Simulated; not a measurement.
# Te6ZrV, a composed functional: a self-consistent calculation at fixed positions

Program: an electronic-structure code (development build), plane waves with its own PAW datasets. The cell is a known structure type with other elements put in, at an estimated volume. It was generated, and needn't be a real material.

## Input

Lengths are in Å, energies in eV and positions fractional. Keys for the starting density, mixing and convergence are left out.

```yaml
crystal:
  lattice:
    - [0.0, 5.431842, 5.431842]
    - [5.431842, 0.0, 5.431842]
    - [5.431842, 5.431842, 0.0]
  atoms:
    - { symbol: Te, position: [0.24575, 0.75425, 0.24575] }
    - { symbol: Te, position: [0.24575, 0.75425, 0.75425] }
    - { symbol: Te, position: [0.75425, 0.24575, 0.75425] }
    - { symbol: Te, position: [0.75425, 0.24575, 0.24575] }
    - { symbol: Te, position: [0.24575, 0.24575, 0.75425] }
    - { symbol: Te, position: [0.75425, 0.75425, 0.24575] }
    - { symbol: Zr, position: [0.0, 0.0, 0.0] }
    - { symbol: V, position: [0.5, 0.5, 0.5] }
kpoints:
  mp_grid: { grid: [2, 2, 2], shift: [0, 0, 0] }
magnetization:
  spin_polarized: false
scf:
  occupations: { method: fermi_dirac }
hamiltonian:
  pseudopotentials: { kind: paw }
  xc:
    exchange: pbe
    correlation: pbe
    exx: { coeff: 0.174, omega: 0.25 }
basis:
  ecutwfc: 420
```

## Result

The hybrid ran on the mesh above. Its free energy and density were then corrected to a 3×3×3 mesh, by adding the change that a PBE run showed between the two meshes.

- Free energy: -48993.7895 eV per cell, -6124.2237 eV per atom (its zero depends on the PAW datasets)
- Valence electrons: 121
- k-points at the start of the run: 3
- Spin: not polarised

Electrons near each atom are the smooth valence density's integral over a sphere (radii in Å: Te 1.40, Zr 1.40, V 1.40). The spheres may overlap, only waves up to 11 Å⁻¹ are summed, and the values aren't ionic charges.

| Atom | Electrons |
|---|---|
| Te 1 | 14.07 |
| Te 2 | 14.07 |
| Te 3 | 14.07 |
| Te 4 | 14.07 |
| Te 5 | 14.07 |
| Te 6 | 14.07 |
| Zr 7 | 10.34 |
| V 8 | 11.88 |

Long-wave Fourier components of the smooth valence density, as its integral over the cell times exp(-iG·r), in electrons:

| h k l | d, Å | Re | Im |
|---|---|---|---|
| 0 0 1 | 6.272 | 0.68 | 0.00 |
| 0 1 0 | 6.272 | 0.68 | 0.00 |
| 1 0 0 | 6.272 | 0.68 | 0.00 |
| 1 1 1 | 6.272 | 0.68 | 0.00 |
| 0 1 1 | 5.432 | 46.8 | 0.00 |
| 1 0 1 | 5.432 | 46.8 | 0.00 |
| 1 1 0 | 5.432 | 46.8 | 0.00 |
| 0 1 -1 | 3.841 | -5.31 | 0.00 |
| 1 0 -1 | 3.841 | -5.31 | 0.00 |
| 1 1 2 | 3.841 | -5.31 | 0.00 |
| 1 2 1 | 3.841 | -5.31 | 0.00 |
| 1 -1 0 | 3.841 | -5.31 | 0.00 |
| 2 1 1 | 3.841 | -5.31 | 0.00 |
| 0 1 2 | 3.276 | -2.83 | 0.00 |

This state isn't known to be the ground state.
